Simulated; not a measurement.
# Tl2Na2, r2SCAN: a self-consistent calculation at fixed positions

Program: an electronic-structure code (development build), plane waves with its own PAW datasets. The cell is a known structure type with other elements put in, at an estimated volume, with no exact symmetry. It was generated, and needn't be a real material.

## Input

Lengths are in Å, energies in eV and positions fractional. Keys for the starting density, mixing and convergence are left out.

```yaml
crystal:
  lattice:
    - [0.01314564, 3.66066453, 3.63040015]
    - [3.64799945, 7.577e-05, 3.64347101]
    - [3.63029846, 3.6560334, 0.01777677]
  atoms:
    - { symbol: Tl, position: [0.520657, 0.505975, 0.494423] }
    - { symbol: Tl, position: [0.764422, 0.754485, 0.740567] }
    - { symbol: Na, position: [0.986609, 0.98228, 0.005391] }
    - { symbol: Na, position: [0.251407, 0.273669, 0.248548] }
kpoints:
  mp_grid: { grid: [4, 4, 4], shift: [0.0, 0.5, 0.0] }
magnetization:
  spin_polarized: false
scf:
  occupations: { method: cold, width: 0.2675 }
  lower_state_search: "off"
hamiltonian:
  pseudopotentials: { kind: paw }
  xc: r2scan
basis:
  ecutwfc: 500
```

## Result

- Free energy: -25894.9483 eV per cell, -6473.7371 eV per atom (its zero depends on the PAW datasets)
- Energy extrapolated to zero smearing: -25894.9469 eV per cell
- Valence electrons: 44
- k-points at the start of the run: 32
- Spin: not polarised

Electrons near each atom are the smooth valence density's integral over a sphere (radii in Å: Tl 1.40, Na 1.40). The spheres may overlap, only waves up to 11 Å⁻¹ are summed, and the values aren't ionic charges.

| Atom | Electrons |
|---|---|
| Tl 1 | 11.36 |
| Tl 2 | 11.36 |
| Na 3 | 8.30 |
| Na 4 | 8.30 |

Long-wave Fourier components of the smooth valence density, as its integral over the cell times exp(-iG·r), in electrons:

| h k l | d, Å | Re | Im |
|---|---|---|---|
| 1 1 1 | 4.215 | -1.32 | 0.51 |
| 0 1 0 | 4.215 | -2.73 | 3.10 |
| 1 0 0 | 4.194 | -0.99 | 3.61 |
| 0 0 1 | 4.187 | -2.30 | 1.22 |
| 1 0 1 | 3.658 | -0.04 | -0.17 |
| 0 1 1 | 3.632 | 0.05 | 1.26 |
| 1 1 0 | 3.628 | -0.11 | 2.10 |
| 1 -1 0 | 2.579 | 23.8 | -0.19 |
| 1 2 1 | 2.578 | 23.2 | -1.61 |
| 2 1 1 | 2.578 | 23.2 | -1.79 |
| 1 1 2 | 2.576 | 23.6 | -0.62 |
| 0 1 -1 | 2.574 | 23.6 | -0.99 |
| 1 0 -1 | 2.556 | 23.4 | -1.15 |
| 2 1 2 | 2.205 | 0.79 | 1.02 |

This state isn't known to be the ground state.
